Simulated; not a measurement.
# Na2O2Hg, r2SCAN: a self-consistent calculation at fixed positions

Program: an electronic-structure code (development build), plane waves with its own PAW datasets. The cell is a known structure type with other elements put in, at an estimated volume, with no exact symmetry. It was generated, and needn't be a real material.

## Input

Lengths are in Å, energies in eV and positions fractional. Keys for the starting density, mixing and convergence are left out.

```yaml
crystal:
  lattice:
    - [-0.03368397, 3.5426045, -0.01317592]
    - [3.34116394, -0.03368397, -0.03540847]
    - [1.72273042, 1.78013326, -6.60250557]
  atoms:
    - { symbol: Na, position: [0.321511, 0.316608, 0.350378] }
    - { symbol: Na, position: [0.670914, 0.691657, 0.644649] }
    - { symbol: O, position: [0.136405, 0.163113, 0.707042] }
    - { symbol: O, position: [0.866016, 0.887394, 0.292907] }
    - { symbol: Hg, position: [0.002096, 0.007861, 0.00831] }
kpoints:
  mp_grid: { grid: [5, 6, 3], shift: [0.5, 0.5, 0.0] }
magnetization:
  spin_polarized: false
scf:
  occupations: { method: cold, width: 0.0112 }
  lower_state_search: "off"
hamiltonian:
  pseudopotentials: { kind: paw }
  xc: r2scan
basis:
  ecutwfc: 500
```

## Result

- Free energy: -17942.8640 eV per cell, -3588.5728 eV per atom (its zero depends on the PAW datasets)
- Energy extrapolated to zero smearing: -17942.8640 eV per cell
- Valence electrons: 50
- k-points at the start of the run: 45
- Spin: not polarised

Electrons near each atom are the smooth valence density's integral over a sphere (radii in Å: Na 1.40, O 0.95, Hg 1.40). The spheres may overlap, only waves up to 11 Å⁻¹ are summed, and the values aren't ionic charges.

| Atom | Electrons |
|---|---|
| Na 1 | 8.38 |
| Na 2 | 8.37 |
| O 3 | 5.64 |
| O 4 | 5.72 |
| Hg 5 | 19.03 |

Long-wave Fourier components of the smooth valence density, as the integral over the cell of the density times exp(-iG·r), in electrons:

| h k l | d, Å | Re | Im |
|---|---|---|---|
| 0 0 1 | 6.577 | 4.74 | -1.05 |
| 1 0 1 | 3.427 | 13.0 | -1.18 |
| 1 0 0 | 3.413 | 13.8 | -0.38 |
| 0 0 2 | 3.288 | 1.10 | -1.52 |
| 0 1 1 | 3.254 | 11.5 | -2.12 |
| 0 1 0 | 3.221 | 14.0 | -1.48 |
| 1 0 2 | 2.766 | 16.0 | -0.61 |
| 1 0 -1 | 2.745 | 16.5 | 0.61 |
| 0 1 2 | 2.685 | 16.0 | -0.40 |
| 0 1 -1 | 2.630 | 15.9 | 0.71 |
| 1 -1 0 | 2.454 | 29.8 | 2.11 |
| 1 1 1 | 2.406 | 29.2 | -2.20 |
| 1 -1 -1 | 2.307 | 1.34 | 0.37 |
| 1 -1 1 | 2.292 | -0.38 | -0.98 |

This state isn't known to be the ground state.
